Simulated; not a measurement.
# Mg2Mo2N4, PBE +U: a self-consistent calculation at fixed positions

Program: an electronic-structure code (development build), plane waves with its own PAW datasets. The cell is strained, with displaced atoms. It was generated, and needn't be a real material.

## Input

Lengths are in Å, energies in eV and positions fractional. Keys for the starting density, mixing and convergence are left out.

```yaml
crystal:
  lattice:
    - [2.994278, 0.011048, -0.005901]
    - [-1.487566, 2.616828, 0.006938]
    - [-0.021389, 0.016689, 10.954045]
  atoms:
    - { symbol: Mg, position: [0.986986, 0.003932, 0.004699] }
    - { symbol: Mg, position: [0.994238, 0.948985, 0.507965] }
    - { symbol: Mo, position: [0.377636, 0.701025, 0.738598] }
    - { symbol: Mo, position: [0.655196, 0.303052, 0.253723] }
    - { symbol: "N", position: [0.320599, 0.638804, 0.138996] }
    - { symbol: "N", position: [0.686875, 0.340629, 0.645799] }
    - { symbol: "N", position: [0.355516, 0.71792, 0.354332] }
    - { symbol: "N", position: [0.68231, 0.346973, 0.849009] }
kpoints:
  mp_grid: { grid: [7, 7, 2], shift: [0.5, 0.0, 0.5] }
magnetization:
  spin_polarized: true
scf:
  occupations: { method: fermi_dirac }
hamiltonian:
  pseudopotentials: { kind: paw }
  xc: pbe
  hubbard:
    projectors: all-electron-ortho-atomic
    sites:
      - { species: Mo, l: d, u_eff: 3.68 }
      - { species: "N", l: p, u_eff: 0.0 }
    v: [{ species: [Mo, "N"], l: [d, p], v: 0.97, r_cut: 2.264 }]
basis:
  ecutwfc: 420
```

## Result

- Free energy: -15293.8308 eV per cell, -1911.7289 eV per atom (its zero depends on the PAW datasets)
- Energy extrapolated to zero smearing: -15293.8212 eV per cell
- Valence electrons: 68
- k-points at the start of the run: 49
- Spin: collinear, with every site's spin moment under 0.01 μB

Electrons near each atom are the smooth valence density's integral over a sphere (radii in Å: Mg 1.40, Mo 1.40, N 1.02). The spheres may overlap, only waves up to 11 Å⁻¹ are summed, and the values aren't ionic charges.

| Atom | Electrons |
|---|---|
| Mg 1 | 9.10 |
| Mg 2 | 9.18 |
| Mo 3 | 13.44 |
| Mo 4 | 13.29 |
| N 5 | 4.95 |
| N 6 | 5.15 |
| N 7 | 5.06 |
| N 8 | 4.93 |

Long-wave Fourier components of the smooth valence density, as the integral over the cell of the density times exp(-iG·r), in electrons:

| h k l | d, Å | Re | Im |
|---|---|---|---|
| 0 0 1 | 10.954 | -1.21 | 0.40 |
| 0 0 2 | 5.477 | -9.88 | -2.64 |
| 0 0 3 | 3.651 | 2.69 | -0.15 |
| 0 0 4 | 2.739 | 15.8 | -1.71 |
| 0 1 0 | 2.622 | 2.81 | 2.29 |
| 1 0 0 | 2.608 | -0.76 | 2.08 |
| 1 -1 0 | 2.592 | -0.35 | -0.57 |
| 0 1 1 | 2.552 | -4.61 | -3.22 |
| 0 1 -1 | 2.549 | 3.91 | -2.30 |
| 1 0 -1 | 2.539 | -0.77 | 0.45 |
| 1 0 1 | 2.537 | 2.18 | -0.27 |
| 1 -1 -1 | 2.525 | 3.91 | 1.65 |
| 1 -1 1 | 2.520 | -1.76 | 3.60 |
| 0 1 2 | 2.368 | 17.7 | 2.44 |

This state isn't known to be the ground state.
